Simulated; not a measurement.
# Pt4Si4Gd2, PBEsol: a self-consistent calculation at fixed positions

Program: an electronic-structure code (development build), plane waves with its own PAW datasets. The cell is strained, with displaced atoms. It was generated, and needn't be a real material.

## Input

Lengths are in Å, energies in eV and positions fractional. Keys for the starting density, mixing and convergence are left out.

```yaml
crystal:
  lattice:
    - [4.198015, 0.047382, 0.083705]
    - [0.047382, 4.361637, 0.042248]
    - [0.196366, 0.099111, 9.730496]
  atoms:
    - { symbol: Pt, position: [0.976956, 0.030379, 0.987526] }
    - { symbol: Pt, position: [0.50589, 0.552313, 0.995578] }
    - { symbol: Si, position: [0.011171, 0.955884, 0.505333] }
    - { symbol: Si, position: [0.50152, 0.503837, 0.481817] }
    - { symbol: Pt, position: [0.043854, 0.511103, 0.39243] }
    - { symbol: Pt, position: [0.495205, 0.004168, 0.623303] }
    - { symbol: Si, position: [0.985771, 0.515972, 0.147011] }
    - { symbol: Si, position: [0.480352, 0.982718, 0.874039] }
    - { symbol: Gd, position: [0.016563, 0.556024, 0.734816] }
    - { symbol: Gd, position: [0.493968, 0.018149, 0.270895] }
kpoints:
  mp_grid: { grid: [4, 4, 2], shift: [0.0, 0.5, 0.5] }
magnetization:
  spin_polarized: false
scf:
  occupations: { method: fermi_dirac, width: 0.0162 }
  lower_state_search: "off"
hamiltonian:
  pseudopotentials: { kind: paw }
  xc: pbesol
basis:
  ecutwfc: 420
```

## Result

- Free energy: -70471.3862 eV per cell, -7047.1386 eV per atom (its zero depends on the PAW datasets)
- Energy extrapolated to zero smearing: -70471.3143 eV per cell
- Valence electrons: 124
- k-points at the start of the run: 16
- Spin: not polarised

Electrons near each atom are the smooth valence density's integral over a sphere (radii in Å: Pt 1.40, Si 1.40, Gd 1.40). The spheres may overlap, only waves up to 11 Å⁻¹ are summed, and the values aren't ionic charges.

| Atom | Electrons |
|---|---|
| Pt 1 | 17.10 |
| Pt 2 | 17.14 |
| Si 3 | 3.95 |
| Si 4 | 4.04 |
| Pt 5 | 17.59 |
| Pt 6 | 17.29 |
| Si 7 | 3.45 |
| Si 8 | 4.05 |
| Gd 9 | 15.86 |
| Gd 10 | 15.87 |

Long-wave Fourier components of the smooth valence density, as its integral over the cell times exp(-iG·r), in electrons:

| h k l | d, Å | Re | Im |
|---|---|---|---|
| 0 0 1 | 9.723 | 2.32 | 2.57 |
| 0 0 2 | 4.862 | 9.08 | 4.26 |
| 0 1 0 | 4.360 | 1.21 | 6.77 |
| 1 0 0 | 4.195 | -0.72 | -3.78 |
| 0 1 1 | 4.007 | -4.00 | -2.33 |
| 0 1 -1 | 3.950 | 5.99 | 3.89 |
| 1 0 1 | 3.909 | -1.36 | 11.9 |
| 1 0 -1 | 3.797 | 0.63 | -0.45 |
| 0 1 2 | 3.277 | -2.00 | -15.2 |
| 0 0 3 | 3.241 | 38.8 | 1.50 |
| 1 0 2 | 3.240 | 4.16 | 18.5 |
| 0 1 -2 | 3.215 | -2.21 | 14.2 |
| 1 0 -2 | 3.115 | -1.04 | -12.6 |
| 1 1 0 | 3.056 | -20.2 | 4.71 |

This state isn't known to be the ground state.
